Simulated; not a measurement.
# Br4Se4, PBE: a self-consistent calculation at fixed positions

Program: an electronic-structure code (development build), plane waves with its own PAW datasets. The cell is strained, with displaced atoms. It was generated, and needn't be a real material.

## Input

Lengths are in Å, energies in eV and positions fractional. Keys for the starting density, mixing and convergence are left out.

```yaml
crystal:
  lattice:
    - [-13.900238, 0.001154, -0.000593]
    - [0.000388, -3.332153, 2.62323]
    - [-0.000165, 3.331164, 2.621972]
  atoms:
    - { symbol: Br, position: [0.833045, 0.938206, 0.057733] }
    - { symbol: Br, position: [0.155814, 0.062271, 0.944672] }
    - { symbol: Br, position: [0.669355, 0.445922, 0.574757] }
    - { symbol: Br, position: [0.335198, 0.562846, 0.439117] }
    - { symbol: Se, position: [0.946699, 0.202189, 0.428683] }
    - { symbol: Se, position: [0.050679, 0.422317, 0.185402] }
    - { symbol: Se, position: [0.552042, 0.694175, 0.958128] }
    - { symbol: Se, position: [0.45429, 0.970744, 0.699851] }
kpoints:
  mp_grid: { grid: [2, 5, 5], shift: [0.5, 0.0, 0.0] }
magnetization:
  spin_polarized: false
scf:
  occupations: { method: fermi_dirac, width: 0.0495 }
  lower_state_search: "off"
hamiltonian:
  pseudopotentials: { kind: paw }
  xc: pbe
basis:
  ecutwfc: 420
```

## Result

- Free energy: -33008.8800 eV per cell, -4126.1100 eV per atom (its zero depends on the PAW datasets)
- Energy extrapolated to zero smearing: -33008.8800 eV per cell
- Valence electrons: 92
- k-points at the start of the run: 25
- Spin: not polarised

Electrons near each atom are the smooth valence density's integral over a sphere (radii in Å: Br 1.40, Se 1.40). The spheres may overlap, only waves up to 11 Å⁻¹ are summed, and the values aren't ionic charges.

| Atom | Electrons |
|---|---|
| Br 1 | 6.07 |
| Br 2 | 6.19 |
| Br 3 | 6.03 |
| Br 4 | 6.00 |
| Se 5 | 15.23 |
| Se 6 | 15.36 |
| Se 7 | 15.00 |
| Se 8 | 14.94 |

Long-wave Fourier components of the smooth valence density, as its integral over the cell times exp(-iG·r), in electrons:

| h k l | d, Å | Re | Im |
|---|---|---|---|
| 1 0 0 | 13.900 | 0.23 | 1.18 |
| 2 0 0 | 6.950 | 35.9 | -0.71 |
| 3 0 0 | 4.633 | -1.08 | -0.08 |
| 0 1 0 | 4.122 | 0.58 | -3.61 |
| 0 0 1 | 4.121 | 2.10 | -1.55 |
| 1 -1 0 | 3.952 | -5.71 | 30.1 |
| 1 1 0 | 3.952 | -7.95 | -30.4 |
| 1 0 1 | 3.951 | -5.86 | -30.5 |
| 1 0 -1 | 3.951 | -5.81 | 30.3 |
| 2 -1 0 | 3.546 | -3.23 | 19.7 |
| 2 1 0 | 3.545 | 5.87 | 13.8 |
| 2 0 1 | 3.545 | -1.00 | -19.5 |
| 2 0 -1 | 3.545 | 4.35 | -17.7 |
| 4 0 0 | 3.475 | 6.18 | -0.85 |

This state isn't known to be the ground state.
